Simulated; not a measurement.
# Cd2Ru4, LDA: a self-consistent calculation at fixed positions

Program: an electronic-structure code (development build), plane waves with its own PAW datasets. The cell is a known structure type with other elements put in, at an estimated volume. It was generated, and needn't be a real material.

## Input

Lengths are in Å, energies in eV and positions fractional. Keys for the starting density, mixing and convergence are left out.

```yaml
crystal:
  lattice:
    - [0.0, 3.65383406, 3.65383406]
    - [3.65383406, 0.0, 3.65383406]
    - [3.65383406, 3.65383406, 0.0]
  atoms:
    - { symbol: Cd, position: [0.0, 0.0, 0.0] }
    - { symbol: Cd, position: [0.25, 0.25, 0.25] }
    - { symbol: Ru, position: [0.625, 0.625, 0.625], spin: 2, spin_axis: [0.70711, 0.70711, 0.0] }
    - { symbol: Ru, position: [0.125, 0.625, 0.625], spin: -2, spin_axis: [0.70711, 0.70711, 0.0] }
    - { symbol: Ru, position: [0.625, 0.625, 0.125], spin: 2, spin_axis: [0.70711, 0.70711, 0.0] }
    - { symbol: Ru, position: [0.625, 0.125, 0.625], spin: -2, spin_axis: [0.70711, 0.70711, 0.0] }
kpoints:
  mp_grid: { grid: [4, 4, 4], shift: [0.0, 0.0, 0.0] }
magnetization:
  noncollinear: true
  spin_orbit: false
scf:
  occupations: { method: fermi_dirac }
hamiltonian:
  pseudopotentials: { kind: paw }
  xc: lda
basis:
  ecutwfc: 420
```

## Result

- Free energy: -39265.8147 eV per cell, -6544.3024 eV per atom (its zero depends on the PAW datasets)
- Energy extrapolated to zero smearing: -39265.6618 eV per cell
- Valence electrons: 104
- k-points at the start of the run: 64 (the crystal's symmetry wasn't imposed)
- Spin: spinor wavefunctions, with every site's spin moment under 0.01 μB

Electrons near each atom are the smooth valence density's integral over a sphere (radii in Å: Cd 1.40, Ru 1.40). The spheres may overlap, only waves up to 11 Å⁻¹ are summed, and the values aren't ionic charges.

| Atom | Electrons |
|---|---|
| Cd 1 | 18.81 |
| Cd 2 | 18.81 |
| Ru 3 | 15.31 |
| Ru 4 | 15.31 |
| Ru 5 | 15.31 |
| Ru 6 | 15.31 |

Long-wave Fourier components of the smooth valence density, as its integral over the cell times exp(-iG·r), in electrons:

| h k l | d, Å | Re | Im |
|---|---|---|---|
| 0 0 1 | 4.219 | -1.16 | 1.16 |
| 0 1 0 | 4.219 | -1.16 | 1.16 |
| 1 0 0 | 4.219 | -1.16 | 1.16 |
| 1 1 1 | 4.219 | -1.16 | -1.16 |
| 0 1 -1 | 2.584 | 23.9 | 0.00 |
| 1 0 -1 | 2.584 | 23.9 | 0.00 |
| 1 1 2 | 2.584 | 23.9 | 0.00 |
| 1 2 1 | 2.584 | 23.9 | 0.00 |
| 1 -1 0 | 2.584 | 23.9 | 0.00 |
| 2 1 1 | 2.584 | 23.9 | 0.00 |
| 0 1 2 | 2.203 | 19.8 | 19.8 |
| 0 2 1 | 2.203 | 19.8 | 19.8 |
| 1 0 2 | 2.203 | 19.8 | 19.8 |
| 1 1 -1 | 2.203 | 19.8 | -19.8 |

This state isn't known to be the ground state.
